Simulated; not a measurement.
# Ir4B4Cu4, LDA: a self-consistent calculation at fixed positions

Program: an electronic-structure code (development build), plane waves with its own PAW datasets. The cell is disordered. It was generated, and needn't be a real material.

## Input

Lengths are in Å, energies in eV and positions fractional. Keys for the starting density, mixing and convergence are left out.

```yaml
crystal:
  lattice:
    - [5.284029, 1.93403, 0.810569]
    - [0.533434, 6.363974, 0.884076]
    - [-0.089005, 1.133305, 4.89603]
  atoms:
    - { symbol: Ir, position: [0.355213, 0.856701, 0.877499] }
    - { symbol: Ir, position: [0.937662, 0.731008, 0.96681] }
    - { symbol: Ir, position: [0.728282, 0.624024, 0.55555] }
    - { symbol: Ir, position: [0.623686, 0.122663, 0.616052] }
    - { symbol: B, position: [0.344493, 0.93177, 0.403692] }
    - { symbol: B, position: [0.11608, 0.326855, 0.486794] }
    - { symbol: B, position: [0.778208, 0.258058, 0.873247] }
    - { symbol: B, position: [0.320755, 0.421019, 0.153987] }
    - { symbol: Cu, position: [0.985016, 0.969803, 0.251969] }
    - { symbol: Cu, position: [0.681581, 0.45996, 0.181494] }
    - { symbol: Cu, position: [0.127357, 0.299724, 0.93475] }
    - { symbol: Cu, position: [0.301036, 0.569093, 0.531209] }
kpoints:
  mp_grid: { grid: [4, 3, 4], shift: [0.5, 0.5, 0.5] }
magnetization:
  spin_polarized: false
scf:
  occupations: { method: fermi_dirac }
  lower_state_search: "off"
hamiltonian:
  pseudopotentials: { kind: paw }
  xc: lda
basis:
  ecutwfc: 420
```

## Result

- Free energy: -73467.0101 eV per cell, -6122.2508 eV per atom (its zero depends on the PAW datasets)
- Energy extrapolated to zero smearing: -73466.8708 eV per cell
- Valence electrons: 156
- k-points at the start of the run: 24
- Spin: not polarised

Electrons near each atom are the smooth valence density's integral over a sphere (radii in Å: Ir 1.40, B 1.15, Cu 1.40). The spheres may overlap, only waves up to 11 Å⁻¹ are summed, and the values aren't ionic charges.

| Atom | Electrons |
|---|---|
| Ir 1 | 15.97 |
| Ir 2 | 15.90 |
| Ir 3 | 16.02 |
| Ir 4 | 15.96 |
| B 5 | 2.49 |
| B 6 | 2.54 |
| B 7 | 2.58 |
| B 8 | 2.58 |
| Cu 9 | 18.86 |
| Cu 10 | 19.00 |
| Cu 11 | 18.97 |
| Cu 12 | 18.78 |

Long-wave Fourier components of the smooth valence density, as its integral over the cell times exp(-iG·r), in electrons:

| h k l | d, Å | Re | Im |
|---|---|---|---|
| 0 1 0 | 5.539 | -14.7 | 10.8 |
| 1 0 0 | 5.119 | 8.78 | 3.46 |
| 1 1 0 | 4.827 | 11.1 | -3.37 |
| 0 0 1 | 4.693 | 4.76 | 2.01 |
| 0 1 1 | 4.279 | 6.00 | -3.73 |
| 1 1 1 | 4.068 | -17.9 | -47.3 |
| 1 0 1 | 3.557 | 38.7 | -20.0 |
| 1 0 -1 | 3.369 | 8.80 | 7.48 |
| 1 -1 0 | 3.185 | 11.8 | -2.94 |
| 0 1 -1 | 3.140 | 7.46 | -7.85 |
| 1 2 1 | 3.057 | -2.01 | 10.5 |
| 1 2 0 | 2.977 | 4.03 | 20.7 |
| 1 1 -1 | 2.933 | -9.11 | 8.34 |
| 1 -1 -1 | 2.827 | 22.1 | 12.9 |

This state isn't known to be the ground state.
